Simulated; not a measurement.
# O6Cr2, PBE with spin-orbit coupling: a self-consistent calculation at fixed positions

Program: an electronic-structure code (development build), plane waves with its own PAW datasets. The cell is strained, with displaced atoms. It was generated, and needn't be a real material.

## Input

Lengths are in Å, energies in eV and positions fractional. Keys for the starting density, mixing and convergence are left out.

```yaml
crystal:
  lattice:
    - [2.42397093, 4.33158075, -0.00334932]
    - [2.41893097, -4.32876009, 0.00095135]
    - [0.00287566, 0.00288638, -5.80454249]
  atoms:
    - { symbol: O, position: [0.13956017, 0.46667591, 0.74997346] }
    - { symbol: O, position: [0.46796188, 0.14375471, 0.27253751] }
    - { symbol: Cr, position: [0.91417302, 0.10793697, 0.7567354], spin: 3, spin_axis: [0.0005, 0.0005, -1.0] }
    - { symbol: Cr, position: [0.09751714, 0.89285554, 0.25481175], spin: 3, spin_axis: [0.0005, 0.0005, -1.0] }
    - { symbol: O, position: [0.87836712, 0.87233821, 0.00265817] }
    - { symbol: O, position: [0.90652071, 0.90226786, 0.49813148] }
    - { symbol: O, position: [0.65203495, 0.21164193, 0.74617281] }
    - { symbol: O, position: [0.20434885, 0.67181006, 0.24418497] }
kpoints:
  mp_grid: { grid: [4, 4, 3], shift: [0.5, 0.5, 0.5] }
magnetization:
  noncollinear: true
  spin_orbit: true
scf:
  occupations: { method: cold, width: 0.0118 }
hamiltonian:
  pseudopotentials: { kind: paw_fr }
  xc: pbe
basis:
  ecutwfc: 420
```

## Result

- Free energy: -10155.0030 eV per cell, -1269.3754 eV per atom (its zero depends on the PAW datasets)
- Energy extrapolated to zero smearing: -10155.0030 eV per cell
- Valence electrons: 64
- k-points at the start of the run: 48
- Spin: spinor wavefunctions, with every site's spin moment under 0.01 μB

Electrons near each atom are the smooth valence density's integral over a sphere (radii in Å: O 0.95, Cr 1.40). The spheres may overlap, only waves up to 11 Å⁻¹ are summed, and the values aren't ionic charges.

| Atom | Electrons |
|---|---|
| O 1 | 5.73 |
| O 2 | 5.65 |
| Cr 3 | 16.33 |
| Cr 4 | 17.21 |
| O 5 | 5.69 |
| O 6 | 5.74 |
| O 7 | 5.58 |
| O 8 | 5.92 |

Long-wave Fourier components of the smooth valence density, as its integral over the cell times exp(-iG·r), in electrons:

| h k l | d, Å | Re | Im |
|---|---|---|---|
| 0 0 1 | 5.804 | -0.58 | -0.11 |
| 1 -1 0 | 4.330 | 2.65 | -1.52 |
| 1 0 0 | 4.229 | 22.9 | 0.11 |
| 0 1 0 | 4.225 | 21.8 | 1.06 |
| 1 -1 1 | 3.472 | -24.3 | 1.91 |
| 1 -1 -1 | 3.469 | 24.9 | 0.71 |
| 1 0 1 | 3.420 | -16.0 | 4.80 |
| 0 1 1 | 3.416 | 17.5 | -3.30 |
| 1 0 -1 | 3.416 | 16.7 | -2.93 |
| 0 1 -1 | 3.415 | -19.5 | 5.38 |
| 0 0 2 | 2.902 | -26.2 | 1.96 |
| 2 -1 0 | 2.481 | 7.17 | 13.6 |
| 1 -2 0 | 2.478 | 5.37 | -12.8 |
| 1 1 0 | 2.421 | 16.3 | 16.7 |

This state isn't known to be the ground state.
